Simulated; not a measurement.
# SiSn, PBE: a self-consistent calculation at fixed positions

Program: an electronic-structure code (development build), plane waves with its own PAW datasets. The cell is a known structure type with other elements put in, then strained and with its atoms displaced. It was generated, and needn't be a real material.

## Input

Lengths are in Å, energies in eV and positions fractional. Keys for the starting density, mixing and convergence are left out.

```yaml
crystal:
  lattice:
    - [-0.003628, 2.776497, 2.774142]
    - [2.803678, -0.008017, 2.778531]
    - [2.797548, 2.774756, -0.001887]
  atoms:
    - { symbol: Si, position: [0.081958, 0.931475, 0.022492] }
    - { symbol: Sn, position: [0.448884, 0.567194, 0.385948] }
kpoints:
  mp_grid: { grid: [6, 6, 6], shift: [0.5, 0.5, 0.5] }
magnetization:
  spin_polarized: false
scf:
  occupations: { method: fermi_dirac }
  lower_state_search: "off"
hamiltonian:
  pseudopotentials: { kind: paw }
  xc: pbe
basis:
  ecutwfc: 420
```

## Result

- Free energy: -6656.7586 eV per cell, -3328.3793 eV per atom (its zero depends on the PAW datasets)
- Energy extrapolated to zero smearing: -6656.7407 eV per cell
- Valence electrons: 18
- k-points at the start of the run: 108
- Spin: not polarised

Electrons near each atom are the smooth valence density's integral over a sphere (radii in Å: Si 1.40, Sn 1.40). The spheres may overlap, only waves up to 11 Å⁻¹ are summed, and the values aren't ionic charges.

| Atom | Electrons |
|---|---|
| Si 1 | 3.72 |
| Sn 2 | 12.59 |

Long-wave Fourier components of the smooth valence density, as its integral over the cell times exp(-iG·r), in electrons:

| h k l | d, Å | Re | Im |
|---|---|---|---|
| 0 1 0 | 3.225 | -6.68 | 4.12 |
| 1 0 0 | 3.218 | -7.05 | -3.39 |
| 0 0 1 | 3.215 | -5.20 | -5.87 |
| 1 1 1 | 3.212 | -5.76 | -5.28 |
| 0 1 1 | 2.802 | 8.15 | 2.47 |
| 1 0 1 | 2.780 | 4.43 | 5.97 |
| 1 1 0 | 2.777 | 8.38 | -0.83 |
| 1 -1 0 | 1.977 | 3.67 | 3.46 |
| 1 2 1 | 1.974 | 5.04 | 0.99 |
| 1 0 -1 | 1.972 | 4.74 | -1.98 |
| 1 1 2 | 1.970 | 1.11 | 4.90 |
| 0 1 -1 | 1.967 | 2.02 | -4.58 |
| 2 1 1 | 1.962 | 2.88 | 4.07 |
| 0 2 1 | 1.690 | -4.16 | 0.53 |

This state isn't known to be the ground state.
